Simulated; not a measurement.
# SnOYb3, a composed functional: a self-consistent calculation at fixed positions

Program: an electronic-structure code (development build), plane waves with its own PAW datasets. The cell is strained, with displaced atoms. It was generated, and needn't be a real material.

## Input

Lengths are in Å, energies in eV and positions fractional. Keys for the starting density, mixing and convergence are left out.

```yaml
crystal:
  lattice:
    - [4.85107, 0.011032, -0.008698]
    - [0.011032, 4.851558, 0.005852]
    - [-0.008698, 0.005852, 4.818644]
  atoms:
    - { symbol: Sn, position: [0.976411, 0.937996, 0.048402] }
    - { symbol: O, position: [0.500024, 0.48148, 0.517515] }
    - { symbol: Yb, position: [0.956697, 0.485801, 0.496965], spin: 1.0 }
    - { symbol: Yb, position: [0.441909, 0.954077, 0.510109], spin: 1.0 }
    - { symbol: Yb, position: [0.503847, 0.47825, 0.035406], spin: 1.0 }
kpoints:
  mp_grid: { grid: [2, 2, 2], shift: [0, 0, 0] }
magnetization:
  spin_polarized: true
scf:
  occupations: { method: fermi_dirac }
hamiltonian:
  pseudopotentials: { kind: paw }
  xc: { preset: r2scan0, exx: 0.136 }
basis:
  ecutwfc: 500
```

## Result

The hybrid ran on the mesh above. Its free energy and density were then corrected to a 4×4×4 mesh, by adding the change that an r2SCAN run showed between the two meshes.

- Free energy: -48021.1654 eV per cell, -9604.2331 eV per atom (its zero depends on the PAW datasets)
- Valence electrons: 92
- k-points at the start of the run: 8
- Spin: collinear, with every site's spin moment under 0.01 μB

Electrons near each atom are the smooth valence density's integral over a sphere (radii in Å: Sn 1.40, O 0.95, Yb 1.40). The spheres may overlap, only waves up to 11 Å⁻¹ are summed, and the values aren't ionic charges.

| Atom | Electrons |
|---|---|
| Sn 1 | 12.38 |
| O 2 | 5.74 |
| Yb 3 | 22.22 |
| Yb 4 | 22.17 |
| Yb 5 | 22.17 |

Long-wave Fourier components of the smooth valence density, as its integral over the cell times exp(-iG·r), in electrons:

| h k l | d, Å | Re | Im |
|---|---|---|---|
| 0 1 0 | 4.851 | -15.8 | 4.90 |
| 1 0 0 | 4.851 | -14.0 | 0.39 |
| 0 0 1 | 4.819 | -15.4 | -6.37 |
| 1 1 0 | 3.438 | -0.33 | -9.84 |
| 1 0 -1 | 3.425 | -5.34 | 3.96 |
| 0 1 1 | 3.423 | -3.32 | 0.29 |
| 1 -1 0 | 3.423 | -3.90 | -10.2 |
| 0 1 -1 | 3.415 | -3.80 | -4.18 |
| 1 0 1 | 3.413 | -3.42 | 2.53 |
| 1 1 -1 | 2.800 | 42.7 | 25.7 |
| 1 1 1 | 2.798 | 46.7 | 14.7 |
| 1 -1 -1 | 2.796 | 50.4 | 6.26 |
| 1 -1 1 | 2.785 | 48.2 | -5.50 |
| 0 2 0 | 2.426 | 48.4 | 19.8 |

This state isn't known to be the ground state.
